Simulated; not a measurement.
# Li4, a composed functional: a self-consistent calculation at fixed positions

Program: an electronic-structure code (development build), plane waves with its own PAW datasets. The cell is a known structure type with other elements put in, at an estimated volume. It was generated, and needn't be a real material.

## Input

Lengths are in Å, energies in eV and positions fractional. Keys for the starting density, mixing and convergence are left out.

```yaml
crystal:
  lattice:
    - [3.961178, 0.0, 0.0]
    - [0.0, 5.31252, 0.0]
    - [0.0, 0.0, 8.807217]
  atoms:
    - { symbol: Li, position: [0.6348, 0.0205, 0.25] }
    - { symbol: Li, position: [0.3652, 0.9795, 0.75] }
    - { symbol: Li, position: [0.1348, 0.4795, 0.75] }
    - { symbol: Li, position: [0.8652, 0.5205, 0.25] }
kpoints:
  mp_grid: { grid: [5, 4, 2], shift: [0.5, 0.0, 0.5] }
magnetization:
  spin_polarized: false
scf:
  occupations: { method: fermi_dirac, width: 0.0482 }
  lower_state_search: "off"
hamiltonian:
  pseudopotentials: { kind: paw }
  xc: { exchange: { b88: 0.52, rpw86: 0.48 }, correlation: pbe }
basis:
  ecutwfc: 420
```

## Result

- Free energy: -819.7725 eV per cell, -204.9431 eV per atom (its zero depends on the PAW datasets)
- Energy extrapolated to zero smearing: -819.7640 eV per cell
- Valence electrons: 12
- k-points at the start of the run: 9
- Spin: not polarised

Electrons near each atom are the smooth valence density's integral over a sphere (radii in Å: Li 1.40). The spheres may overlap, only waves up to 11 Å⁻¹ are summed, and the values aren't ionic charges.

| Atom | Electrons |
|---|---|
| Li 1 | 2.29 |
| Li 2 | 2.29 |
| Li 3 | 2.29 |
| Li 4 | 2.29 |

Long-wave Fourier components of the smooth valence density, as its integral over the cell times exp(-iG·r), in electrons:

| h k l | d, Å | Re | Im |
|---|---|---|---|
| 0 0 2 | 4.404 | -8.56 | 0.00 |
| 1 0 1 | 3.613 | 5.64 | 0.00 |
| 1 0 -1 | 3.613 | -5.64 | 0.00 |
| 1 1 0 | 3.176 | -4.59 | 0.00 |
| 1 -1 0 | 3.176 | -4.59 | 0.00 |
| 1 1 1 | 2.987 | 0.59 | 0.00 |
| 1 1 -1 | 2.987 | -0.59 | 0.00 |
| 1 -1 1 | 2.987 | -0.59 | 0.00 |
| 1 -1 -1 | 2.987 | 0.59 | 0.00 |
| 0 2 0 | 2.656 | 6.44 | 0.00 |
| 1 1 2 | 2.576 | 4.37 | 0.00 |
| 1 1 -2 | 2.576 | 4.37 | 0.00 |
| 1 -1 2 | 2.576 | 4.37 | 0.00 |
| 1 -1 -2 | 2.576 | 4.37 | 0.00 |

This state isn't known to be the ground state.
